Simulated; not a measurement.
# Mn2V2Rb2, PBE +U: a self-consistent calculation at fixed positions

Program: an electronic-structure code (development build), plane waves with its own PAW datasets. The cell is a known structure type with other elements put in, then strained and with its atoms displaced. It was generated, and needn't be a real material.

## Input

Lengths are in Å, energies in eV and positions fractional. Keys for the starting density, mixing and convergence are left out.

```yaml
crystal:
  lattice:
    - [4.191059, -0.009, -0.070602]
    - [-0.009, 4.20213, -0.00249]
    - [-0.131656, -0.004643, 7.847114]
  atoms:
    - { symbol: Mn, position: [0.999757, 0.996223, 0.007753] }
    - { symbol: Mn, position: [0.478297, 0.517754, 0.984663] }
    - { symbol: V, position: [0.964123, 0.474211, 0.174283] }
    - { symbol: V, position: [0.50082, 0.006634, 0.82784] }
    - { symbol: Rb, position: [0.025646, 0.511252, 0.652125] }
    - { symbol: Rb, position: [0.509841, 0.00566, 0.355522] }
  symmetry: { detect: false, time_reversal: true }
kpoints:
  mp_grid: { grid: [4, 4, 3], shift: [0.5, 0.0, 0.5] }
magnetization:
  spin_polarized: true
scf:
  occupations: { method: methfessel_paxton, width: 0.0143 }
  lower_state_search: "off"
hamiltonian:
  pseudopotentials: { kind: paw }
  xc: pbe
  hubbard:
    projectors: atomic
    sites:
      - { species: Mn, l: d, u_eff: 4.86 }
      - { species: V, l: d, u_eff: 5.88 }
basis:
  ecutwfc: 420
```

## Result

- Free energy: -20140.0443 eV per cell, -3356.6740 eV per atom (its zero depends on the PAW datasets)
- Energy extrapolated to zero smearing: -20140.0443 eV per cell
- Valence electrons: 74
- k-points at the start of the run: 24
- Spin: collinear
- Total spin moment of the cell: about 1.2 μB

Electrons near each atom are the smooth valence density's integral over a sphere (radii in Å: Mn 1.40, V 1.40, Rb 1.40). The spheres may overlap, only waves up to 11 Å⁻¹ are summed, and the values aren't ionic charges. The spin moments are the program's own, from other spheres that don't overlap.

| Atom | Electrons | Spin moment, μB |
|---|---|---|
| Mn 1 | 14.32 | -3.85 |
| Mn 2 | 14.33 | -3.85 |
| V 3 | 12.36 | 3.04 |
| V 4 | 12.42 | 3.02 |
| Rb 5 | 7.56 | 0.14 |
| Rb 6 | 7.54 | 0.14 |

Long-wave Fourier components of the smooth valence density, as its integral over the cell times exp(-iG·r), in electrons:

| h k l | d, Å | Re | Im |
|---|---|---|---|
| 0 0 1 | 7.844 | 30.1 | 0.82 |
| 0 1 0 | 4.202 | 0.21 | -0.23 |
| 1 0 0 | 4.189 | -0.21 | 0.14 |
| 0 0 2 | 3.922 | 8.86 | 1.42 |
| 1 0 -1 | 3.748 | -2.83 | 10.1 |
| 0 1 -1 | 3.706 | 1.67 | -6.47 |
| 0 1 1 | 3.702 | -1.53 | 7.55 |
| 1 0 1 | 3.645 | 3.07 | -10.5 |
| 1 -1 0 | 2.973 | -4.92 | 1.93 |
| 1 1 0 | 2.960 | -3.85 | -0.97 |
| 1 0 -2 | 2.912 | -1.11 | 21.8 |
| 0 1 -2 | 2.869 | 1.29 | -15.8 |
| 0 1 2 | 2.865 | 0.06 | 20.2 |
| 1 0 2 | 2.816 | 0.75 | -25.5 |

This state isn't known to be the ground state.
